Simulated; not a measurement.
# B2Pr2Pd6, PBE: a self-consistent calculation at fixed positions

Program: an electronic-structure code (development build), plane waves with its own PAW datasets. The cell matches entry 1511296 of the Crystallography Open Database, at 0.964 times its volume per atom.

## Input

Lengths are in Å, energies in eV and positions fractional. Keys for the starting density, mixing and convergence are left out.

```yaml
crystal:
  lattice:
    - [4.14249347, 0.0, 4.14249347]
    - [0.0, 4.14249347, 0.0]
    - [4.14249347, 0.0, -4.14249347]
  atoms:
    - { symbol: B, position: [0.0, 0.5, 0.5] }
    - { symbol: B, position: [0.5, 0.5, 0.0] }
    - { symbol: Pr, position: [0.0, 0.0, 0.0], spin: 2.0 }
    - { symbol: Pr, position: [0.5, 0.0, 0.5], spin: 2.0 }
    - { symbol: Pd, position: [0.25, 0.5, 0.75], spin: 1.0 }
    - { symbol: Pd, position: [0.75, 0.5, 0.25], spin: 1.0 }
    - { symbol: Pd, position: [0.0, 0.0, 0.5], spin: 1.0 }
    - { symbol: Pd, position: [0.5, 0.0, 0.0], spin: 1.0 }
    - { symbol: Pd, position: [0.25, 0.5, 0.25], spin: 1.0 }
    - { symbol: Pd, position: [0.75, 0.5, 0.75], spin: 1.0 }
kpoints:
  mp_grid: { grid: [3, 4, 3], shift: [0.5, 0.5, 0.5] }
magnetization:
  spin_polarized: true
scf:
  occupations: { method: fermi_dirac, width: 0.0118 }
hamiltonian:
  pseudopotentials: { kind: paw }
  xc: pbe
basis:
  ecutwfc: 420
```

## Result

- Free energy: -56021.1382 eV per cell, -5602.1138 eV per atom (its zero depends on the PAW datasets)
- Energy extrapolated to zero smearing: -56021.1330 eV per cell
- Valence electrons: 140
- k-points at the start of the run: 6
- Spin: collinear
- Total spin moment of the cell: about 4.1 μB

Electrons near each atom are the smooth valence density's integral over a sphere (radii in Å: B 1.15, Pr 1.40, Pd 1.40). The spheres may overlap, only waves up to 11 Å⁻¹ are summed, and the values aren't ionic charges. The spin moments are the program's own, from other spheres that don't overlap.

| Atom | Electrons | Spin moment, μB |
|---|---|---|
| B 1 | 3.47 | -0.01 |
| B 2 | 3.47 | -0.01 |
| Pr 3 | 10.65 | 2.04 |
| Pr 4 | 10.65 | 2.04 |
| Pd 5 | 17.73 | -0.01 |
| Pd 6 | 17.73 | -0.01 |
| Pd 7 | 17.73 | -0.03 |
| Pd 8 | 17.73 | -0.03 |
| Pd 9 | 17.73 | -0.01 |
| Pd 10 | 17.73 | -0.01 |

Long-wave Fourier components of the smooth valence density, as its integral over the cell times exp(-iG·r), in electrons:

| h k l | d, Å | Re | Im |
|---|---|---|---|
| 0 1 0 | 4.143 | -16.1 | 0.00 |
| 1 0 1 | 4.143 | -16.1 | 0.00 |
| 1 0 -1 | 4.143 | -16.1 | 0.00 |
| 0 0 2 | 2.929 | -9.33 | 0.00 |
| 1 1 1 | 2.929 | -9.34 | 0.00 |
| 1 1 -1 | 2.929 | -9.34 | 0.00 |
| 1 -1 1 | 2.929 | -9.34 | 0.00 |
| 1 -1 -1 | 2.929 | -9.34 | 0.00 |
| 2 0 0 | 2.929 | -9.33 | 0.00 |
| 0 1 2 | 2.392 | 62.0 | 0.00 |
| 0 1 -2 | 2.392 | 62.0 | 0.00 |
| 2 1 0 | 2.392 | 62.0 | 0.00 |
| 2 -1 0 | 2.392 | 62.0 | 0.00 |
| 0 2 0 | 2.071 | 53.1 | 0.00 |

This state isn't known to be the ground state. An open f shell has many self-consistent states, and a run often ends in a higher one.
